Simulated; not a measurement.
# Rh2, PBE: a self-consistent calculation at fixed positions

Program: an electronic-structure code (development build), plane waves with its own PAW datasets. The system is an isolated atom, molecule or cluster in a periodic box.

## Input

Lengths are in Å, energies in eV and positions fractional. Keys for the starting density, mixing and convergence are left out.

```yaml
crystal:
  lattice:
    - [12.629458, 0.0, 0.0]
    - [0.0, 12.635094, 0.0]
    - [0.0, 0.0, 12.225915]
  atoms:
    - { symbol: Rh, position: [0.798435, 0.936861, 0.778891] }
    - { symbol: Rh, position: [0.641449, 0.813251, 0.955089] }
kpoints:
  mp_grid: { grid: [1, 1, 1], shift: [0.0, 0.0, 0.0] }
magnetization:
  spin_polarized: false
scf:
  occupations: { method: fermi_dirac }
  lower_state_search: "off"
hamiltonian:
  pseudopotentials: { kind: paw }
  xc: pbe
basis:
  ecutwfc: 420
```

## Result

- Free energy: -12794.8942 eV per cell, -6397.4471 eV per atom (its zero depends on the PAW datasets)
- Energy extrapolated to zero smearing: -12794.5077 eV per cell
- Valence electrons: 34
- k-points at the start of the run: 1
- Spin: not polarised

Electrons near each atom are the smooth valence density's integral over a sphere (radii in Å: Rh 1.40). The spheres may overlap, only waves up to 11 Å⁻¹ are summed, and the values aren't ionic charges.

| Atom | Electrons |
|---|---|
| Rh 1 | 15.69 |
| Rh 2 | 15.69 |

Long-wave Fourier components of the smooth valence density, as its integral over the cell times exp(-iG·r), in electrons:

| h k l | d, Å | Re | Im |
|---|---|---|---|
| 0 1 0 | 12.635 | 21.6 | 21.6 |
| 1 0 0 | 12.630 | -5.46 | 28.6 |
| 0 0 1 | 12.226 | 18.8 | 20.8 |
| 1 1 0 | 8.932 | -16.9 | 11.5 |
| 1 -1 0 | 8.932 | 17.9 | 26.4 |
| 0 1 1 | 8.786 | -1.58 | 31.5 |
| 0 1 -1 | 8.786 | 18.9 | -0.96 |
| 1 0 1 | 8.784 | -27.3 | 16.6 |
| 1 0 -1 | 8.784 | 9.73 | 12.9 |
| 1 1 1 | 7.213 | -28.6 | -6.96 |
| 1 1 -1 | 7.213 | -0.61 | 4.37 |
| 1 -1 1 | 7.213 | -6.65 | 27.2 |
| 1 -1 -1 | 7.213 | 24.4 | 3.41 |
| 0 2 0 | 6.317 | 0.02 | 21.7 |

This state isn't known to be the ground state.
